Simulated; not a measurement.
# W4Se7S, a composed functional: a self-consistent calculation at fixed positions

Program: an electronic-structure code (development build), plane waves with its own PAW datasets. The cell is a crystal's, with a point defect. It was generated, and needn't be a real material.

## Input

Lengths are in Å, energies in eV and positions fractional. Keys for the starting density, mixing and convergence are left out.

```yaml
crystal:
  lattice:
    - [4.904938, 2.826898, 0.000136]
    - [-1.638458, 2.832923, -0.000451]
    - [0.001159, -0.001388, 12.914974]
  atoms:
    - { symbol: W, position: [0.168558, 0.473286, 0.249145] }
    - { symbol: W, position: [0.646849, 0.000431, 0.252244] }
    - { symbol: W, position: [0.327704, 0.967506, 0.762046] }
    - { symbol: W, position: [0.835738, 0.447161, 0.743394] }
    - { symbol: Se, position: [0.179437, 0.528967, 0.619684] }
    - { symbol: Se, position: [0.682616, 0.024301, 0.616632] }
    - { symbol: Se, position: [0.332538, 0.981543, 0.133646] }
    - { symbol: Se, position: [0.806431, 0.467535, 0.121482] }
    - { symbol: Se, position: [0.173954, 0.522147, 0.884313] }
    - { symbol: Se, position: [0.661599, 0.996954, 0.879952] }
    - { symbol: Se, position: [0.313039, 0.004326, 0.370254] }
    - { symbol: S, position: [0.825353, 0.478727, 0.376166] }
kpoints:
  mp_grid: { grid: [3, 6, 2], shift: [0.5, 0.0, 0.0] }
magnetization:
  spin_polarized: false
scf:
  occupations: { method: fermi_dirac }
  lower_state_search: "off"
hamiltonian:
  pseudopotentials: { kind: paw }
  xc: { exchange: b88, correlation: pbe }
total_charge: 1
basis:
  ecutwfc: 420
```

## Result

- Free energy: -80971.7170 eV per cell, -6747.6431 eV per atom (its zero depends on the PAW datasets)
- Energy extrapolated to zero smearing: -80971.6321 eV per cell
- Valence electrons: 173
- k-points at the start of the run: 20
- Spin: not polarised

Electrons near each atom are the smooth valence density's integral over a sphere (radii in Å: W 1.40, Se 1.40, S 1.32). The spheres may overlap, only waves up to 11 Å⁻¹ are summed, and the values aren't ionic charges.

| Atom | Electrons |
|---|---|
| W 1 | 12.73 |
| W 2 | 12.64 |
| W 3 | 12.58 |
| W 4 | 12.54 |
| Se 5 | 15.13 |
| Se 6 | 15.20 |
| Se 7 | 15.54 |
| Se 8 | 15.17 |
| Se 9 | 15.29 |
| Se 10 | 15.21 |
| Se 11 | 15.43 |
| S 12 | 5.34 |

Long-wave Fourier components of the smooth valence density, as its integral over the cell times exp(-iG·r), in electrons:

| h k l | d, Å | Re | Im |
|---|---|---|---|
| 0 0 1 | 12.915 | 7.28 | 4.31 |
| 0 0 2 | 6.457 | -44.2 | -8.42 |
| 1 0 0 | 5.661 | -6.88 | -9.38 |
| 1 0 1 | 5.185 | -6.87 | 10.5 |
| 1 0 -1 | 5.185 | 6.69 | -0.41 |
| 0 0 3 | 4.305 | -7.03 | 13.0 |
| 1 0 2 | 4.257 | 13.5 | -0.52 |
| 1 0 -2 | 4.257 | -9.59 | 7.08 |
| 1 0 3 | 3.427 | 0.37 | -2.77 |
| 1 0 -3 | 3.427 | 3.50 | -3.60 |
| 0 1 0 | 3.273 | 9.24 | -1.93 |
| 0 0 4 | 3.229 | -50.1 | -0.94 |
| 0 1 -1 | 3.173 | -2.87 | 7.61 |
| 0 1 1 | 3.172 | -8.68 | -5.56 |

This state isn't known to be the ground state.
